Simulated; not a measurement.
# PtHg4Fe, PBEsol: a self-consistent calculation at fixed positions

Program: an electronic-structure code (development build), plane waves with its own PAW datasets. The cell is a crystal's, with a point defect. It was generated, and needn't be a real material.

## Input

Lengths are in Å, energies in eV and positions fractional. Keys for the starting density, mixing and convergence are left out.

```yaml
crystal:
  lattice:
    - [-3.145821, 3.116208, 3.145946]
    - [3.112143, -3.1071, 3.10316]
    - [3.134087, 3.095366, -3.136837]
  atoms:
    - { symbol: Pt, position: [0.014157, 0.003661, 0.003477] }
    - { symbol: Hg, position: [0.50854, 0.494434, 0.504521] }
    - { symbol: Hg, position: [0.496554, 0.977401, 0.001536] }
    - { symbol: Hg, position: [0.012643, 0.018827, 0.498697] }
    - { symbol: Hg, position: [0.99387, 0.509187, 0.974722] }
    - { symbol: Fe, position: [0.459652, 0.980346, 0.491301] }
kpoints:
  mp_grid: { grid: [4, 4, 4], shift: [0.5, 0.5, 0.5] }
magnetization:
  spin_polarized: false
scf:
  occupations: { method: methfessel_paxton, width: 0.0416 }
  lower_state_search: "off"
hamiltonian:
  pseudopotentials: { kind: paw }
  xc: pbesol
basis:
  ecutwfc: 420
```

## Result

- Free energy: -71503.0255 eV per cell, -11917.1709 eV per atom (its zero depends on the PAW datasets)
- Energy extrapolated to zero smearing: -71503.0249 eV per cell
- Valence electrons: 114
- k-points at the start of the run: 32
- Spin: not polarised

Electrons near each atom are the smooth valence density's integral over a sphere (radii in Å: Pt 1.40, Hg 1.40, Fe 1.40). The spheres may overlap, only waves up to 11 Å⁻¹ are summed, and the values aren't ionic charges.

| Atom | Electrons |
|---|---|
| Pt 1 | 17.13 |
| Hg 2 | 18.72 |
| Hg 3 | 18.70 |
| Hg 4 | 18.72 |
| Hg 5 | 18.74 |
| Fe 6 | 15.64 |

Long-wave Fourier components of the smooth valence density, as its integral over the cell times exp(-iG·r), in electrons:

| h k l | d, Å | Re | Im |
|---|---|---|---|
| 1 0 -1 | 4.441 | 27.4 | 0.31 |
| 1 -1 0 | 4.413 | 0.76 | -3.10 |
| 1 0 0 | 4.412 | 0.88 | -4.80 |
| 0 1 -1 | 4.399 | 0.86 | 7.82 |
| 0 0 1 | 4.396 | 0.37 | 1.61 |
| 0 1 0 | 4.394 | 27.3 | 2.06 |
| 1 1 -1 | 3.124 | -28.6 | 5.27 |
| 1 -1 -1 | 3.123 | -28.6 | 3.00 |
| 1 -1 1 | 3.106 | -27.9 | 0.51 |
| 2 0 -1 | 2.562 | -0.12 | -3.60 |
| 2 -1 -1 | 2.561 | -0.79 | -5.93 |
| 1 1 -2 | 2.553 | -0.32 | -3.57 |
| 1 0 -2 | 2.552 | -1.54 | -6.33 |
| 2 -1 0 | 2.551 | 18.6 | 1.03 |

This state isn't known to be the ground state.
